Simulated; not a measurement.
# Ge3LaV, PBE0: a self-consistent calculation at fixed positions

Program: an electronic-structure code (development build), plane waves with its own PAW datasets. The cell is a known structure type with other elements put in, at an estimated volume. It was generated, and needn't be a real material.

## Input

Lengths are in Å, energies in eV and positions fractional. Keys for the starting density, mixing and convergence are left out.

```yaml
crystal:
  lattice:
    - [0.0, 4.40393, 0.0]
    - [4.40393, 0.0, 0.0]
    - [2.201965, 2.201965, -4.995465]
  atoms:
    - { symbol: Ge, position: [0.7702, 0.7702, 0.4596] }
    - { symbol: La, position: [0.3361, 0.3361, 0.3278] }
    - { symbol: Ge, position: [0.6008, 0.1008, 0.7984] }
    - { symbol: Ge, position: [0.1008, 0.6008, 0.7984] }
    - { symbol: V, position: [0.0, 0.0, 0.0], spin: 2.0 }
kpoints:
  mp_grid: { grid: [5, 5, 4], shift: [0, 0, 0] }
magnetization:
  spin_polarized: true
scf:
  occupations: { method: fermi_dirac, width: 0.052 }
hamiltonian:
  pseudopotentials: { kind: paw }
  xc: pbe0
basis:
  ecutwfc: 420
```

## Result

- Free energy: -22053.7949 eV per cell, -4410.7590 eV per atom (its zero depends on the PAW datasets)
- Energy extrapolated to zero smearing: -22053.7937 eV per cell
- Valence electrons: 66
- k-points at the start of the run: 33
- Spin: collinear
- Total spin moment of the cell: about 2.6 μB

Electrons near each atom are the smooth valence density's integral over a sphere (radii in Å: Ge 1.40, La 1.40, V 1.40). The spheres may overlap, only waves up to 11 Å⁻¹ are summed, and the values aren't ionic charges. The spin moments are the program's own, from other spheres that don't overlap.

| Atom | Electrons | Spin moment, μB |
|---|---|---|
| Ge 1 | 13.09 | 0.02 |
| La 2 | 8.23 | 0.01 |
| Ge 3 | 13.13 | -0.01 |
| Ge 4 | 13.13 | -0.01 |
| V 5 | 12.54 | 1.88 |

Long-wave Fourier components of the smooth valence density, as its integral over the cell times exp(-iG·r), in electrons:

| h k l | d, Å | Re | Im |
|---|---|---|---|
| 0 0 1 | 4.995 | 3.01 | 13.4 |
| 0 1 0 | 4.030 | 8.42 | 5.92 |
| 0 1 1 | 4.030 | 8.42 | -5.92 |
| 1 0 0 | 4.030 | 8.42 | 5.92 |
| 1 0 1 | 4.030 | 8.42 | -5.92 |
| 1 1 1 | 3.114 | 2.85 | 0.00 |
| 1 -1 0 | 3.114 | 2.85 | 0.00 |
| 0 1 2 | 2.656 | 7.29 | 8.51 |
| 0 1 -1 | 2.656 | 7.29 | -8.51 |
| 1 0 2 | 2.656 | 7.29 | 8.51 |
| 1 0 -1 | 2.656 | 7.29 | -8.51 |
| 1 1 0 | 2.643 | -7.91 | 22.0 |
| 1 1 2 | 2.643 | -7.91 | -22.0 |
| 1 -1 1 | 2.643 | -7.91 | -22.0 |

This state isn't known to be the ground state.
